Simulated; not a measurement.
# Ga2Zr2Ni4, PBE: a self-consistent calculation at fixed positions

Program: an electronic-structure code (development build), plane waves with its own PAW datasets. The cell is disordered. It was generated, and needn't be a real material.

## Input

Lengths are in Å, energies in eV and positions fractional. Keys for the starting density, mixing and convergence are left out.

```yaml
crystal:
  lattice:
    - [5.125992, -0.309384, 0.142923]
    - [-0.237301, 4.80329, -0.249724]
    - [-0.239307, 0.748039, 4.503994]
  atoms:
    - { symbol: Ga, position: [0.797464, 0.074383, 0.018489] }
    - { symbol: Ga, position: [0.74756, 0.616034, 0.184741] }
    - { symbol: Zr, position: [0.184121, 0.443474, 0.08436] }
    - { symbol: Zr, position: [0.039276, 0.857171, 0.625486] }
    - { symbol: Ni, position: [0.459523, 0.220891, 0.734407] }
    - { symbol: Ni, position: [0.877211, 0.341728, 0.584584] }
    - { symbol: Ni, position: [0.323518, 0.952094, 0.158759] }
    - { symbol: Ni, position: [0.48341, 0.682583, 0.548886] }
kpoints:
  mp_grid: { grid: [4, 4, 4], shift: [0.0, 0.5, 0.5] }
magnetization:
  spin_polarized: false
scf:
  occupations: { method: fermi_dirac }
  lower_state_search: "off"
hamiltonian:
  pseudopotentials: { kind: paw }
  xc: pbe
basis:
  ecutwfc: 420
```

## Result

- Free energy: -39291.6635 eV per cell, -4911.4579 eV per atom (its zero depends on the PAW datasets)
- Energy extrapolated to zero smearing: -39291.5676 eV per cell
- Valence electrons: 122
- k-points at the start of the run: 32
- Spin: not polarised

Electrons near each atom are the smooth valence density's integral over a sphere (radii in Å: Ga 1.40, Zr 1.40, Ni 1.38). The spheres may overlap, only waves up to 11 Å⁻¹ are summed, and the values aren't ionic charges.

| Atom | Electrons |
|---|---|
| Ga 1 | 12.71 |
| Ga 2 | 12.66 |
| Zr 3 | 10.39 |
| Zr 4 | 10.38 |
| Ni 5 | 17.99 |
| Ni 6 | 18.11 |
| Ni 7 | 18.02 |
| Ni 8 | 17.91 |

Long-wave Fourier components of the smooth valence density, as the integral over the cell of the density times exp(-iG·r), in electrons:

| h k l | d, Å | Re | Im |
|---|---|---|---|
| 1 0 0 | 5.104 | -11.7 | 2.36 |
| 0 1 0 | 4.756 | 1.74 | -3.63 |
| 0 0 1 | 4.541 | -5.16 | 5.76 |
| 1 -1 0 | 3.683 | -11.3 | -5.00 |
| 0 1 1 | 3.484 | 37.4 | -8.90 |
| 1 0 -1 | 3.431 | 7.02 | -0.53 |
| 1 0 1 | 3.356 | -0.67 | -9.42 |
| 1 1 0 | 3.307 | 2.61 | -19.1 |
| 0 1 -1 | 3.115 | -3.15 | -2.38 |
| 1 -1 -1 | 3.015 | -0.46 | -3.73 |
| 1 1 1 | 2.757 | -29.9 | 27.2 |
| 1 -1 1 | 2.727 | 2.24 | -4.45 |
| 1 1 -1 | 2.596 | 6.77 | 9.22 |
| 2 0 0 | 2.552 | 1.84 | 29.7 |

This state isn't known to be the ground state. Spin polarisation was switched off, and a magnetic state may lie much lower.
